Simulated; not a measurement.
# Cu2Li4O4, r2SCAN: a self-consistent calculation at fixed positions

Program: an electronic-structure code (development build), plane waves with its own PAW datasets. The cell is a known structure type with other elements put in, at an estimated volume. It was generated, and needn't be a real material.

## Input

Lengths are in Å, energies in eV and positions fractional. Keys for the starting density, mixing and convergence are left out.

```yaml
crystal:
  lattice:
    - [0.0, 5.58538656, 0.0]
    - [3.76144287, 0.0, 0.0]
    - [1.88072143, 1.39634664, -4.5352365]
  atoms:
    - { symbol: Cu, position: [0.0, 0.5, 0.0], spin: 1.0 }
    - { symbol: Cu, position: [0.5, 0.5, 0.0], spin: 1.0 }
    - { symbol: Li, position: [0.1465, 0.793, 0.414] }
    - { symbol: Li, position: [0.6465, 0.793, 0.414] }
    - { symbol: Li, position: [0.3535, 0.207, 0.586] }
    - { symbol: Li, position: [0.8535, 0.207, 0.586] }
    - { symbol: O, position: [0.178, 0.356, 0.288] }
    - { symbol: O, position: [0.678, 0.356, 0.288] }
    - { symbol: O, position: [0.322, 0.644, 0.712] }
    - { symbol: O, position: [0.822, 0.644, 0.712] }
kpoints:
  mp_grid: { grid: [4, 5, 4], shift: [0.0, 0.5, 0.5] }
magnetization:
  spin_polarized: true
scf:
  occupations: { method: fermi_dirac }
hamiltonian:
  pseudopotentials: { kind: paw }
  xc: r2scan
basis:
  ecutwfc: 500
```

## Result

- Free energy: -16362.3703 eV per cell, -1636.2370 eV per atom (its zero depends on the PAW datasets)
- Energy extrapolated to zero smearing: -16362.3695 eV per cell
- Valence electrons: 74
- k-points at the start of the run: 40
- Spin: collinear
- Total spin moment of the cell: about 2.0 μB

Electrons near each atom are the smooth valence density's integral over a sphere (radii in Å: Cu 1.40, Li 1.40, O 0.95). The spheres may overlap, only waves up to 11 Å⁻¹ are summed, and the values aren't ionic charges. The spin moments are the program's own, from other spheres that don't overlap.

| Atom | Electrons | Spin moment, μB |
|---|---|---|
| Cu 1 | 19.33 | 0.64 |
| Cu 2 | 19.33 | 0.64 |
| Li 3 | 3.86 | 0.00 |
| Li 4 | 3.86 | 0.00 |
| Li 5 | 3.86 | 0.00 |
| Li 6 | 3.86 | 0.00 |
| O 7 | 5.77 | 0.18 |
| O 8 | 5.77 | 0.18 |
| O 9 | 5.77 | 0.18 |
| O 10 | 5.77 | 0.18 |

Long-wave Fourier components of the smooth valence density, as its integral over the cell times exp(-iG·r), in electrons:

| h k l | d, Å | Re | Im |
|---|---|---|---|
| 0 0 1 | 4.535 | 20.0 | 0.00 |
| 0 1 1 | 3.474 | -40.7 | 0.00 |
| 0 1 0 | 3.474 | -40.7 | 0.00 |
| 2 0 0 | 2.669 | 15.1 | 0.00 |
| 2 0 1 | 2.669 | 15.1 | 0.00 |
| 0 1 2 | 2.357 | -16.6 | 0.00 |
| 0 1 -1 | 2.357 | -16.6 | 0.00 |
| 0 0 2 | 2.268 | 15.4 | 0.00 |
| 2 1 1 | 2.242 | -17.1 | 0.00 |
| 2 -1 0 | 2.242 | -17.1 | 0.00 |
| 2 0 2 | 2.051 | 39.3 | 0.00 |
| 2 0 -1 | 2.051 | 39.3 | 0.00 |
| 2 1 0 | 2.010 | -20.6 | 0.00 |
| 2 1 2 | 2.010 | -20.6 | 0.00 |

This state isn't known to be the ground state.
